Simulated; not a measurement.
# HfCo2Sn, PBE: a self-consistent calculation at fixed positions

Program: an electronic-structure code (development build), plane waves with its own PAW datasets. The cell is strained, with displaced atoms. It was generated, and needn't be a real material.

## Input

Lengths are in Å, energies in eV and positions fractional. Keys for the starting density, mixing and convergence are left out.

```yaml
crystal:
  lattice:
    - [-0.00252, 3.191219, 3.207989]
    - [3.207814, -0.001181, 3.206651]
    - [3.20778, 3.189847, -0.001147]
  atoms:
    - { symbol: Hf, position: [0.901029, 0.077988, 0.976493] }
    - { symbol: Co, position: [0.182603, 0.258855, 0.257154] }
    - { symbol: Co, position: [0.735978, 0.760242, 0.737361] }
    - { symbol: Sn, position: [0.526303, 0.541082, 0.418791] }
kpoints:
  mp_grid: { grid: [5, 5, 5], shift: [0.0, 0.5, 0.0] }
magnetization:
  spin_polarized: false
scf:
  occupations: { method: fermi_dirac }
  lower_state_search: "off"
hamiltonian:
  pseudopotentials: { kind: paw }
  xc: pbe
basis:
  ecutwfc: 420
```

## Result

- Free energy: -31998.2314 eV per cell, -7999.5579 eV per atom (its zero depends on the PAW datasets)
- Energy extrapolated to zero smearing: -31998.1523 eV per cell
- Valence electrons: 74
- k-points at the start of the run: 63
- Spin: not polarised

Electrons near each atom are the smooth valence density's integral over a sphere (radii in Å: Hf 1.40, Co 1.39, Sn 1.40). The spheres may overlap, only waves up to 11 Å⁻¹ are summed, and the values aren't ionic charges.

| Atom | Electrons |
|---|---|
| Hf 1 | 24.09 |
| Co 2 | 16.74 |
| Co 3 | 16.72 |
| Sn 4 | 12.49 |

Long-wave Fourier components of the smooth valence density, as the integral over the cell of the density times exp(-iG·r), in electrons:

| h k l | d, Å | Re | Im |
|---|---|---|---|
| 1 0 0 | 3.700 | 11.0 | 14.2 |
| 0 1 0 | 3.698 | 8.15 | -6.82 |
| 0 0 1 | 3.698 | 9.31 | -1.81 |
| 1 1 1 | 3.696 | 6.31 | 3.93 |
| 0 1 1 | 3.209 | -0.68 | -2.84 |
| 1 1 0 | 3.208 | 0.56 | -6.22 |
| 1 0 1 | 3.191 | -3.95 | 8.55 |
| 1 0 -1 | 2.270 | 37.1 | 7.42 |
| 1 2 1 | 2.268 | 40.3 | -0.70 |
| 1 -1 0 | 2.264 | 32.0 | 19.4 |
| 2 1 1 | 2.262 | 32.7 | 19.5 |
| 0 1 -1 | 2.262 | 36.5 | -14.0 |
| 1 1 2 | 2.262 | 38.1 | 13.9 |
| 1 -1 -1 | 1.935 | -1.84 | 10.4 |

This state isn't known to be the ground state. Spin polarisation was switched off, and a magnetic state may lie much lower.
